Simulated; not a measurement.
# O8Eu6Sb2, PBE: a self-consistent calculation at fixed positions

Program: an electronic-structure code (development build), plane waves with its own PAW datasets. The cell is disordered. It was generated, and needn't be a real material.

## Input

Lengths are in Å, energies in eV and positions fractional. Keys for the starting density, mixing and convergence are left out.

```yaml
crystal:
  lattice:
    - [5.6178, 0.987807, -0.351403]
    - [-0.868553, 7.252411, -1.105031]
    - [1.209856, -0.852596, 6.369259]
  atoms:
    - { symbol: O, position: [0.306578, 0.457136, 0.578327] }
    - { symbol: O, position: [0.266361, 0.317651, 0.830785] }
    - { symbol: O, position: [0.571055, 0.938787, 0.697811] }
    - { symbol: O, position: [0.427308, 0.488306, 0.797686] }
    - { symbol: Eu, position: [0.804178, 0.069903, 0.988725] }
    - { symbol: Eu, position: [0.600373, 0.508119, 0.115426] }
    - { symbol: Sb, position: [0.388828, 0.238396, 0.286212] }
    - { symbol: Sb, position: [0.644771, 0.653888, 0.676273] }
    - { symbol: O, position: [0.424714, 0.708648, 0.462771] }
    - { symbol: O, position: [0.256724, 0.138416, 0.938227] }
    - { symbol: O, position: [0.039342, 0.337551, 0.017836] }
    - { symbol: O, position: [0.301149, 0.798266, 0.178025] }
    - { symbol: Eu, position: [0.047799, 0.652442, 0.902909] }
    - { symbol: Eu, position: [0.220579, 0.020577, 0.552474] }
    - { symbol: Eu, position: [0.056206, 0.578236, 0.363948] }
    - { symbol: Eu, position: [0.716446, 0.238379, 0.593254] }
kpoints:
  mp_grid: { grid: [3, 3, 3], shift: [0.5, 0.5, 0.5] }
magnetization:
  spin_polarized: false
scf:
  occupations: { method: fermi_dirac }
  lower_state_search: "off"
hamiltonian:
  pseudopotentials: { kind: paw }
  xc: pbe
basis:
  ecutwfc: 420
```

## Result

- Free energy: -70057.1779 eV per cell, -4378.5736 eV per atom (its zero depends on the PAW datasets)
- Energy extrapolated to zero smearing: -70055.0772 eV per cell
- Valence electrons: 180
- k-points at the start of the run: 14
- Spin: not polarised

Electrons near each atom are the smooth valence density's integral over a sphere (radii in Å: O 0.95, Eu 1.40, Sb 1.40). The spheres may overlap, only waves up to 11 Å⁻¹ are summed, and the values aren't ionic charges.

| Atom | Electrons |
|---|---|
| O 1 | 5.71 |
| O 2 | 5.62 |
| O 3 | 5.62 |
| O 4 | 5.80 |
| Eu 5 | 14.91 |
| Eu 6 | 14.99 |
| Sb 7 | 13.48 |
| Sb 8 | 13.54 |
| O 9 | 5.66 |
| O 10 | 5.53 |
| O 11 | 5.59 |
| O 12 | 5.51 |
| Eu 13 | 14.97 |
| Eu 14 | 14.93 |
| Eu 15 | 15.00 |
| Eu 16 | 14.97 |

Long-wave Fourier components of the smooth valence density, as its integral over the cell times exp(-iG·r), in electrons:

| h k l | d, Å | Re | Im |
|---|---|---|---|
| 0 1 0 | 7.024 | -21.1 | -8.60 |
| 0 0 1 | 6.199 | -1.47 | 13.5 |
| 1 0 0 | 5.659 | -11.9 | -11.0 |
| 0 1 -1 | 5.561 | -1.13 | -10.5 |
| 1 1 0 | 4.633 | 3.00 | 7.72 |
| 1 0 1 | 4.464 | 2.20 | 9.37 |
| 1 -1 0 | 4.211 | 1.11 | -7.65 |
| 0 1 1 | 4.074 | -6.09 | 4.42 |
| 1 -1 1 | 4.036 | -2.92 | 17.4 |
| 1 0 -1 | 3.943 | 24.3 | 11.8 |
| 1 1 -1 | 3.901 | -0.91 | 11.6 |
| 0 2 -1 | 3.554 | 1.64 | -3.25 |
| 1 1 1 | 3.547 | 4.70 | 8.94 |
| 0 2 0 | 3.512 | 4.64 | -34.1 |

This state isn't known to be the ground state.
